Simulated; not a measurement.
# F12Br2Rh2, a composed functional: a self-consistent calculation at fixed positions

Program: an electronic-structure code (development build), plane waves with its own PAW datasets. The cell is a known structure type with other elements put in, at an estimated volume. It was generated, and needn't be a real material.

## Input

Lengths are in Å, energies in eV and positions fractional. Keys for the starting density, mixing and convergence are left out.

```yaml
crystal:
  lattice:
    - [5.221188, 0.0, 0.0]
    - [0.0, 5.620869, 0.0]
    - [-1.665068, 0.0, 8.26525]
  atoms:
    - { symbol: F, position: [0.353, 0.061, 0.293] }
    - { symbol: F, position: [0.647, 0.561, 0.707] }
    - { symbol: F, position: [0.807, 0.902, 0.424] }
    - { symbol: F, position: [0.193, 0.402, 0.576] }
    - { symbol: F, position: [0.724, 0.46, 0.377] }
    - { symbol: F, position: [0.276, 0.96, 0.623] }
    - { symbol: F, position: [0.291, 0.014, 0.954] }
    - { symbol: F, position: [0.709, 0.514, 0.046] }
    - { symbol: F, position: [0.182, 0.428, 0.922] }
    - { symbol: F, position: [0.818, 0.928, 0.078] }
    - { symbol: Br, position: [0.453, 0.248, 0.6721] }
    - { symbol: Br, position: [0.547, 0.748, 0.3279] }
    - { symbol: Rh, position: [0.2596, 0.25, 0.0917] }
    - { symbol: Rh, position: [0.7404, 0.75, 0.9083] }
    - { symbol: F, position: [0.228, 0.547, 0.228] }
    - { symbol: F, position: [0.772, 0.047, 0.772] }
kpoints:
  mp_grid: { grid: [4, 3, 2], shift: [0.0, 0.5, 0.5] }
magnetization:
  spin_polarized: false
scf:
  occupations: { method: fermi_dirac }
  lower_state_search: "off"
hamiltonian:
  pseudopotentials: { kind: paw }
  xc: { exchange: r2scan, correlation: pbesol }
total_charge: 1
basis:
  ecutwfc: 500
```

## Result

- Free energy: -28162.5599 eV per cell, -1760.1600 eV per atom (its zero depends on the PAW datasets)
- Energy extrapolated to zero smearing: -28162.3246 eV per cell
- Valence electrons: 131
- k-points at the start of the run: 8
- Spin: not polarised

Electrons near each atom are the smooth valence density's integral over a sphere (radii in Å: F 0.96, Br 1.40, Rh 1.40). The spheres may overlap, only waves up to 11 Å⁻¹ are summed, and the values aren't ionic charges.

| Atom | Electrons |
|---|---|
| F 1 | 6.72 |
| F 2 | 6.72 |
| F 3 | 6.76 |
| F 4 | 6.76 |
| F 5 | 6.64 |
| F 6 | 6.64 |
| F 7 | 6.74 |
| F 8 | 6.74 |
| F 9 | 6.79 |
| F 10 | 6.79 |
| Br 11 | 6.86 |
| Br 12 | 6.86 |
| Rh 13 | 16.81 |
| Rh 14 | 16.81 |
| F 15 | 6.70 |
| F 16 | 6.70 |

Long-wave Fourier components of the smooth valence density, as its integral over the cell times exp(-iG·r), in electrons:

| h k l | d, Å | Re | Im |
|---|---|---|---|
| 0 0 1 | 8.265 | 22.0 | 0.00 |
| 1 0 0 | 5.118 | -12.1 | 0.00 |
| 1 0 -1 | 4.796 | 15.5 | 0.00 |
| 0 1 1 | 4.648 | -3.70 | 2.95 |
| 0 1 -1 | 4.648 | 3.70 | -2.95 |
| 0 0 2 | 4.133 | 8.14 | 0.00 |
| 1 0 1 | 4.011 | -7.43 | 0.00 |
| 1 1 0 | 3.784 | -35.6 | -1.61 |
| 1 -1 0 | 3.784 | 35.6 | -1.61 |
| 1 1 -1 | 3.648 | -19.7 | -0.48 |
| 1 -1 -1 | 3.648 | 19.7 | -0.48 |
| 1 0 -2 | 3.579 | 36.6 | 0.00 |
| 0 1 2 | 3.330 | -20.0 | 2.57 |
| 0 1 -2 | 3.330 | 20.0 | -2.57 |

This state isn't known to be the ground state.
